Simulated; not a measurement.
# Si, PBE: a self-consistent calculation at fixed positions

Program: an electronic-structure code (development build), plane waves with its own PAW datasets. The system is an isolated atom, molecule or cluster in a periodic box.

## Input

Lengths are in Å, energies in eV and positions fractional. Keys for the starting density, mixing and convergence are left out.

```yaml
crystal:
  lattice:
    - [8.562055, 0.0, 0.0]
    - [0.0, 10.706074, 0.0]
    - [0.0, 0.0, 9.527286]
  atoms:
    - { symbol: Si, position: [0.137441, 0.935443, 0.759223] }
kpoints:
  mp_grid: { grid: [1, 1, 1], shift: [0.0, 0.0, 0.0] }
magnetization:
  spin_polarized: false
scf:
  occupations: { method: fermi_dirac }
  lower_state_search: "off"
hamiltonian:
  pseudopotentials: { kind: paw }
  xc: pbe
basis:
  ecutwfc: 420
```

## Result

- Free energy: -630.7718 eV per cell, -630.7718 eV per atom (its zero depends on the PAW datasets)
- Energy extrapolated to zero smearing: -630.5808 eV per cell
- Valence electrons: 4
- k-points at the start of the run: 1
- Spin: not polarised

Electrons near each atom are the smooth valence density's integral over a sphere (radii in Å: Si 1.40). The spheres may overlap, only waves up to 11 Å⁻¹ are summed, and the values aren't ionic charges.

| Atom | Electrons |
|---|---|
| Si 1 | 2.54 |

Long-wave Fourier components of the smooth valence density, as its integral over the cell times exp(-iG·r), in electrons:

| h k l | d, Å | Re | Im |
|---|---|---|---|
| 0 1 0 | 10.706 | 3.26 | 1.40 |
| 0 0 1 | 9.527 | 0.20 | 3.44 |
| 1 0 0 | 8.562 | 2.17 | -2.54 |
| 0 1 1 | 7.117 | -1.05 | 2.89 |
| 0 1 -1 | 7.117 | 1.37 | -2.75 |
| 1 1 0 | 6.687 | 2.67 | -1.31 |
| 1 -1 0 | 6.687 | 0.88 | -2.84 |
| 1 0 1 | 6.368 | 2.30 | 1.75 |
| 1 0 -1 | 6.368 | -2.08 | -2.00 |
| 1 1 1 | 5.473 | 1.27 | 2.24 |
| 1 1 -1 | 5.473 | -1.00 | -2.38 |
| 1 -1 1 | 5.473 | 2.50 | 0.62 |
| 1 -1 -1 | 5.473 | -2.41 | -0.91 |
| 0 2 0 | 5.353 | 1.74 | 1.83 |

This state isn't known to be the ground state.
